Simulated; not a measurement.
# Cs2Zn8As6, a composed functional: a self-consistent calculation at fixed positions

Program: an electronic-structure code (development build), plane waves with its own PAW datasets. The cell is a slab in vacuum. It was generated, and needn't be a real material.

## Input

Lengths are in Å, energies in eV and positions fractional. Keys for the starting density, mixing and convergence are left out.

```yaml
crystal:
  lattice:
    - [10.601242, 0.0, 0.0]
    - [0.050066, -4.242373, 0.0]
    - [0.0, 0.0, 23.59070336]
  atoms:
    - { symbol: Cs, position: [0.49349, 0.984233, 0.36486426] }
    - { symbol: Cs, position: [0.495023, 0.030573, 0.53352576] }
    - { symbol: Zn, position: [0.153496, 0.55202, 0.36122168] }
    - { symbol: Zn, position: [0.141888, 0.532526, 0.53856375] }
    - { symbol: Zn, position: [0.13672, 0.034714, 0.44557505] }
    - { symbol: Zn, position: [0.163354, 0.032174, 0.63968857] }
    - { symbol: Zn, position: [0.843215, 0.441897, 0.36243302] }
    - { symbol: Zn, position: [0.854496, 0.462345, 0.54538481] }
    - { symbol: Zn, position: [0.831473, 0.969819, 0.45009746] }
    - { symbol: Zn, position: [0.846923, 0.953616, 0.62243898] }
    - { symbol: As, position: [0.286968, 0.481814, 0.45189769] }
    - { symbol: As, position: [0.322236, 0.532639, 0.63949201] }
    - { symbol: As, position: [0.731867, 0.503259, 0.45400056] }
    - { symbol: As, position: [0.728864, 0.528508, 0.62662677] }
    - { symbol: As, position: [0.984677, 0.968185, 0.36031143] }
    - { symbol: As, position: [0.007958, 0.984273, 0.53948414] }
kpoints:
  mp_grid: { grid: [2, 4, 1], shift: [0.0, 0.0, 0.0] }
magnetization:
  spin_polarized: false
scf:
  occupations: { method: gaussian, width: 0.0124 }
  lower_state_search: "off"
hamiltonian:
  pseudopotentials: { kind: paw }
  xc: { exchange: pbe, correlation: lyp }
efield:
  axis: 3
  dipole_correction: true
basis:
  ecutwfc: 420
```

## Result

- Free energy: -67023.7508 eV per cell, -4188.9844 eV per atom (its zero depends on the PAW datasets)
- Energy extrapolated to zero smearing: -67023.7496 eV per cell
- Valence electrons: 204
- k-points at the start of the run: 6
- Spin: not polarised

Electrons near each atom are the smooth valence density's integral over a sphere (radii in Å: Cs 1.40, Zn 1.40, As 1.40). The spheres may overlap, only waves up to 11 Å⁻¹ are summed, and the values aren't ionic charges.

| Atom | Electrons |
|---|---|
| Cs 1 | 6.68 |
| Cs 2 | 6.71 |
| Zn 3 | 11.08 |
| Zn 4 | 11.22 |
| Zn 5 | 11.22 |
| Zn 6 | 10.91 |
| Zn 7 | 11.17 |
| Zn 8 | 11.39 |
| Zn 9 | 11.40 |
| Zn 10 | 11.32 |
| As 11 | 14.08 |
| As 12 | 13.73 |
| As 13 | 14.29 |
| As 14 | 14.11 |
| As 15 | 14.11 |
| As 16 | 14.24 |

Long-wave Fourier components of the smooth valence density, as its integral over the cell times exp(-iG·r), in electrons:

| h k l | d, Å | Re | Im |
|---|---|---|---|
| 0 0 1 | 23.591 | -164 | -1.26 |
| 0 0 2 | 11.795 | 70.8 | 1.91 |
| 1 0 0 | 10.601 | 52.7 | 2.93 |
| 1 0 1 | 9.669 | -41.5 | -13.2 |
| 1 0 -1 | 9.669 | -44.5 | 5.67 |
| 1 0 2 | 7.884 | 20.3 | 13.9 |
| 1 0 -2 | 7.884 | 19.9 | -4.60 |
| 0 0 3 | 7.864 | 15.2 | -2.95 |
| 1 0 3 | 6.316 | -2.88 | -0.22 |
| 1 0 -3 | 6.316 | 5.95 | -4.88 |
| 0 0 4 | 5.898 | -47.7 | 5.99 |
| 2 0 0 | 5.300 | -35.5 | 10.7 |
| 2 0 1 | 5.171 | 25.8 | -24.7 |
| 2 0 -1 | 5.171 | 31.7 | 9.72 |

This state isn't known to be the ground state.
